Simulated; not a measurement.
# Rh2Hg2Gd, PBE +U: a self-consistent calculation at fixed positions

Program: an electronic-structure code (development build), plane waves with its own PAW datasets. The cell is a known structure type with other elements put in, then strained and with its atoms displaced. It was generated, and needn't be a real material.

## Input

Lengths are in Å, energies in eV and positions fractional. Keys for the starting density, mixing and convergence are left out.

```yaml
crystal:
  lattice:
    - [0.030749, 4.26707, -0.017835]
    - [4.367951, 0.030749, -0.049528]
    - [2.26552, 2.172737, -5.961318]
  atoms:
    - { symbol: Rh, position: [0.782263, 0.27623, 0.481522] }
    - { symbol: Rh, position: [0.220465, 0.719971, 0.509364] }
    - { symbol: Hg, position: [0.355421, 0.37408, 0.232277] }
    - { symbol: Hg, position: [0.586479, 0.672908, 0.739403] }
    - { symbol: Gd, position: [0.012805, 0.055588, 0.006491] }
kpoints:
  mp_grid: { grid: [5, 5, 3], shift: [0.0, 0.5, 0.5] }
magnetization:
  spin_polarized: true
scf:
  occupations: { method: fermi_dirac }
hamiltonian:
  pseudopotentials: { kind: paw }
  xc: pbe
  hubbard:
    projectors: all-electron-ortho-atomic
    sites:
      - { species: Gd, l: f, u_eff: 3.81 }
      - { species: Rh, l: d, u_eff: 2.06 }
basis:
  ecutwfc: 420
```

## Result

- Free energy: -49761.8869 eV per cell, -9952.3774 eV per atom (its zero depends on the PAW datasets)
- Energy extrapolated to zero smearing: -49761.8315 eV per cell
- Valence electrons: 92
- k-points at the start of the run: 38
- Spin: collinear
- Total spin moment of the cell: about 7.2 μB

Electrons near each atom are the smooth valence density's integral over a sphere (radii in Å: Rh 1.40, Hg 1.40, Gd 1.40). The spheres may overlap, only waves up to 11 Å⁻¹ are summed, and the values aren't ionic charges. The spin moments are the program's own, from other spheres that don't overlap.

| Atom | Electrons | Spin moment, μB |
|---|---|---|
| Rh 1 | 16.30 | -0.09 |
| Rh 2 | 16.26 | -0.09 |
| Hg 3 | 18.85 | 0.00 |
| Hg 4 | 18.85 | 0.00 |
| Gd 5 | 15.47 | 7.11 |

Long-wave Fourier components of the smooth valence density, as its integral over the cell times exp(-iG·r), in electrons:

| h k l | d, Å | Re | Im |
|---|---|---|---|
| 0 0 1 | 5.926 | -14.2 | -1.41 |
| 0 1 1 | 4.128 | -11.0 | -3.35 |
| 0 1 0 | 4.068 | -10.5 | -1.80 |
| 1 0 1 | 4.025 | -10.1 | -7.15 |
| 1 0 0 | 4.004 | -4.64 | -5.19 |
| 1 1 1 | 3.074 | 13.4 | -2.32 |
| 1 -1 0 | 3.030 | 11.6 | 11.2 |
| 0 0 2 | 2.963 | 6.71 | -4.02 |
| 0 1 2 | 2.963 | 22.8 | -3.86 |
| 1 0 2 | 2.910 | 26.5 | 4.50 |
| 0 1 -1 | 2.898 | 33.6 | -7.62 |
| 1 0 -1 | 2.888 | 19.6 | 1.26 |
| 1 1 2 | 2.753 | 31.0 | -2.80 |
| 1 -1 -1 | 2.709 | 33.6 | 3.16 |

This state isn't known to be the ground state.
